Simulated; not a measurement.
# As4Pa2, a composed functional: a self-consistent calculation at fixed positions

Program: an electronic-structure code (development build), plane waves with its own PAW datasets. The cell is strained, with displaced atoms. It was generated, and needn't be a real material.

## Input

Lengths are in Å, energies in eV and positions fractional. Keys for the starting density, mixing and convergence are left out.

```yaml
crystal:
  lattice:
    - [4.069695, 0.033509, 0.125029]
    - [0.033509, 4.07364, -0.052928]
    - [0.256077, -0.108404, 7.842085]
  atoms:
    - { symbol: As, position: [0.996498, 0.572068, 0.334106] }
    - { symbol: As, position: [0.561315, 0.994342, 0.679857] }
    - { symbol: As, position: [0.928811, 0.01674, 0.045839] }
    - { symbol: As, position: [0.566664, 0.488082, 0.967314] }
    - { symbol: Pa, position: [0.023562, 0.47396, 0.758189] }
    - { symbol: Pa, position: [0.439665, 0.019814, 0.313828] }
kpoints:
  mp_grid: { grid: [5, 5, 3], shift: [0.0, 0.5, 0.5] }
magnetization:
  spin_polarized: false
scf:
  occupations: { method: fermi_dirac }
  lower_state_search: "off"
hamiltonian:
  pseudopotentials: { kind: paw }
  xc:
    exchange: { pbe: { weight: 1.0, kappa: 1.256, mu: 0.1292 } }
    correlation: pbe
basis:
  ecutwfc: 420
```

## Result

- Free energy: -46181.0075 eV per cell, -7696.8346 eV per atom (its zero depends on the PAW datasets)
- Energy extrapolated to zero smearing: -46180.9125 eV per cell
- Valence electrons: 86
- k-points at the start of the run: 38
- Spin: not polarised

Electrons near each atom are the smooth valence density's integral over a sphere (radii in Å: As 1.40, Pa 1.40). The spheres may overlap, only waves up to 11 Å⁻¹ are summed, and the values aren't ionic charges.

| Atom | Electrons |
|---|---|
| As 1 | 14.31 |
| As 2 | 14.24 |
| As 3 | 14.21 |
| As 4 | 14.47 |
| Pa 5 | 9.93 |
| Pa 6 | 9.78 |

Long-wave Fourier components of the smooth valence density, as its integral over the cell times exp(-iG·r), in electrons:

| h k l | d, Å | Re | Im |
|---|---|---|---|
| 0 0 1 | 7.828 | 10.3 | 0.32 |
| 0 1 0 | 4.072 | 1.16 | 1.45 |
| 1 0 0 | 4.063 | 1.20 | 10.9 |
| 0 0 2 | 3.914 | -4.48 | 5.25 |
| 1 0 1 | 3.704 | -3.41 | -4.36 |
| 0 1 -1 | 3.654 | -6.86 | -5.90 |
| 0 1 1 | 3.572 | 1.37 | -2.69 |
| 1 0 -1 | 3.516 | 5.36 | 20.6 |
| 1 0 2 | 2.913 | 3.28 | 11.4 |
| 1 1 0 | 2.902 | -8.19 | 6.24 |
| 0 1 -2 | 2.862 | 1.86 | 19.1 |
| 1 -1 0 | 2.851 | -8.41 | -0.73 |
| 0 1 2 | 2.784 | -4.72 | -24.3 |
| 1 1 1 | 2.744 | 27.8 | -4.89 |

This state isn't known to be the ground state.
